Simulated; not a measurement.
# CsAg2S4Sb, PBE: a self-consistent calculation at fixed positions

Program: an electronic-structure code (development build), plane waves with its own PAW datasets. The cell is a known structure type with other elements put in, then strained and with its atoms displaced. It was generated, and needn't be a real material.

## Input

Lengths are in Å, energies in eV and positions fractional. Keys for the starting density, mixing and convergence are left out.

```yaml
crystal:
  lattice:
    - [-3.581729, 3.503938, 4.340732]
    - [3.577364, -3.576598, 4.396466]
    - [3.58773, 3.5826, -4.400028]
  atoms:
    - { symbol: Cs, position: [0.002116, 0.996425, 0.997993] }
    - { symbol: Ag, position: [0.745059, 0.248347, 0.496734] }
    - { symbol: Ag, position: [0.252198, 0.745769, 0.50462] }
    - { symbol: S, position: [0.855733, 0.457189, 0.994803] }
    - { symbol: S, position: [0.54049, 0.541436, 0.398198] }
    - { symbol: S, position: [0.460709, 0.855661, 0.990954] }
    - { symbol: S, position: [0.130034, 0.134367, 0.593008] }
    - { symbol: Sb, position: [0.508858, 0.498434, 0.007025] }
kpoints:
  mp_grid: { grid: [4, 3, 4], shift: [0.0, 0.5, 0.0] }
magnetization:
  spin_polarized: false
scf:
  occupations: { method: fermi_dirac }
  lower_state_search: "off"
hamiltonian:
  pseudopotentials: { kind: paw }
  xc: pbe
basis:
  ecutwfc: 420
```

## Result

- Free energy: -30947.2813 eV per cell, -3868.4102 eV per atom (its zero depends on the PAW datasets)
- Energy extrapolated to zero smearing: -30947.2753 eV per cell
- Valence electrons: 86
- k-points at the start of the run: 26
- Spin: not polarised

Electrons near each atom are the smooth valence density's integral over a sphere (radii in Å: Cs 1.40, Ag 1.40, S 1.32, Sb 1.40). The spheres may overlap, only waves up to 11 Å⁻¹ are summed, and the values aren't ionic charges.

| Atom | Electrons |
|---|---|
| Cs 1 | 6.72 |
| Ag 2 | 17.90 |
| Ag 3 | 17.90 |
| S 4 | 5.28 |
| S 5 | 5.27 |
| S 6 | 5.24 |
| S 7 | 5.21 |
| Sb 8 | 13.08 |

Long-wave Fourier components of the smooth valence density, as its integral over the cell times exp(-iG·r), in electrons:

| h k l | d, Å | Re | Im |
|---|---|---|---|
| 0 1 -1 | 5.549 | -7.98 | -0.61 |
| 1 0 -1 | 5.543 | -9.34 | 0.12 |
| 0 1 0 | 5.537 | -9.31 | 0.16 |
| 1 0 0 | 5.459 | -9.69 | 0.89 |
| 0 0 1 | 5.042 | -13.0 | -0.10 |
| 1 -1 0 | 5.034 | -12.8 | -0.43 |
| 1 1 -1 | 4.368 | -21.6 | -1.03 |
| 1 -1 -1 | 3.583 | 31.4 | -0.21 |
| 1 -1 1 | 3.543 | 31.0 | -1.98 |
| 1 1 -2 | 3.322 | 39.1 | -8.62 |
| 0 2 -1 | 3.318 | 39.5 | 11.9 |
| 1 1 0 | 3.281 | 39.6 | -9.76 |
| 2 0 -1 | 3.281 | 39.0 | 9.47 |
| 1 0 -2 | 3.012 | -3.55 | 4.95 |

This state isn't known to be the ground state.
